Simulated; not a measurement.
# RhV2O6, a composed functional: a self-consistent calculation at fixed positions

Program: an electronic-structure code (development build), plane waves with its own PAW datasets. The cell is disordered. It was generated, and needn't be a real material.

## Input

Lengths are in Å, energies in eV and positions fractional. Keys for the starting density, mixing and convergence are left out.

```yaml
crystal:
  lattice:
    - [4.395681, 1.81395, -0.077813]
    - [-3.973117, 3.673926, 0.530948]
    - [-0.166456, -0.082706, 4.412163]
  atoms:
    - { symbol: Rh, position: [0.546445, 0.098614, 0.817613] }
    - { symbol: V, position: [0.184132, 0.375249, 0.970373] }
    - { symbol: V, position: [0.827049, 0.727207, 0.78893] }
    - { symbol: O, position: [0.886474, 0.226182, 0.421217] }
    - { symbol: O, position: [0.867091, 0.910097, 0.271642] }
    - { symbol: O, position: [0.198808, 0.836215, 0.18051] }
    - { symbol: O, position: [0.444962, 0.507936, 0.431278] }
    - { symbol: O, position: [0.251207, 0.107905, 0.399106] }
    - { symbol: O, position: [0.227693, 0.681627, 0.542516] }
kpoints:
  mp_grid: { grid: [4, 4, 4], shift: [0.5, 0.5, 0.5] }
magnetization:
  spin_polarized: false
scf:
  occupations: { method: fermi_dirac }
  lower_state_search: "off"
hamiltonian:
  pseudopotentials: { kind: paw }
  xc: { exchange: { slater: 0.58, pbe: 0.42 }, correlation: pbe }
basis:
  ecutwfc: 420
```

## Result

- Free energy: -15350.5690 eV per cell, -1705.6188 eV per atom (its zero depends on the PAW datasets)
- Energy extrapolated to zero smearing: -15350.3851 eV per cell
- Valence electrons: 79
- k-points at the start of the run: 32
- Spin: not polarised

Electrons near each atom are the smooth valence density's integral over a sphere (radii in Å: Rh 1.40, V 1.40, O 0.95). The spheres may overlap, only waves up to 11 Å⁻¹ are summed, and the values aren't ionic charges.

| Atom | Electrons |
|---|---|
| Rh 1 | 15.88 |
| V 2 | 11.65 |
| V 3 | 11.66 |
| O 4 | 5.33 |
| O 5 | 5.35 |
| O 6 | 5.40 |
| O 7 | 5.34 |
| O 8 | 5.36 |
| O 9 | 5.38 |

Long-wave Fourier components of the smooth valence density, as its integral over the cell times exp(-iG·r), in electrons:

| h k l | d, Å | Re | Im |
|---|---|---|---|
| 0 1 0 | 4.913 | 6.88 | -1.34 |
| 0 0 1 | 4.388 | 1.20 | 7.99 |
| 1 0 0 | 4.317 | 0.64 | -5.90 |
| 1 -1 0 | 4.231 | 0.94 | 0.45 |
| 0 1 1 | 3.443 | 0.30 | -4.14 |
| 1 -1 -1 | 3.203 | -6.12 | 7.51 |
| 0 1 -1 | 3.125 | 0.59 | -2.36 |
| 1 0 -1 | 3.097 | 10.1 | 8.71 |
| 1 0 1 | 3.058 | -9.33 | -8.90 |
| 1 -1 1 | 2.910 | 3.52 | -6.56 |
| 1 1 0 | 2.729 | -8.00 | 13.7 |
| 1 -2 0 | 2.664 | -18.4 | -17.7 |
| 0 2 0 | 2.457 | -5.56 | -4.43 |
| 1 -2 -1 | 2.401 | -19.0 | 3.39 |

This state isn't known to be the ground state.
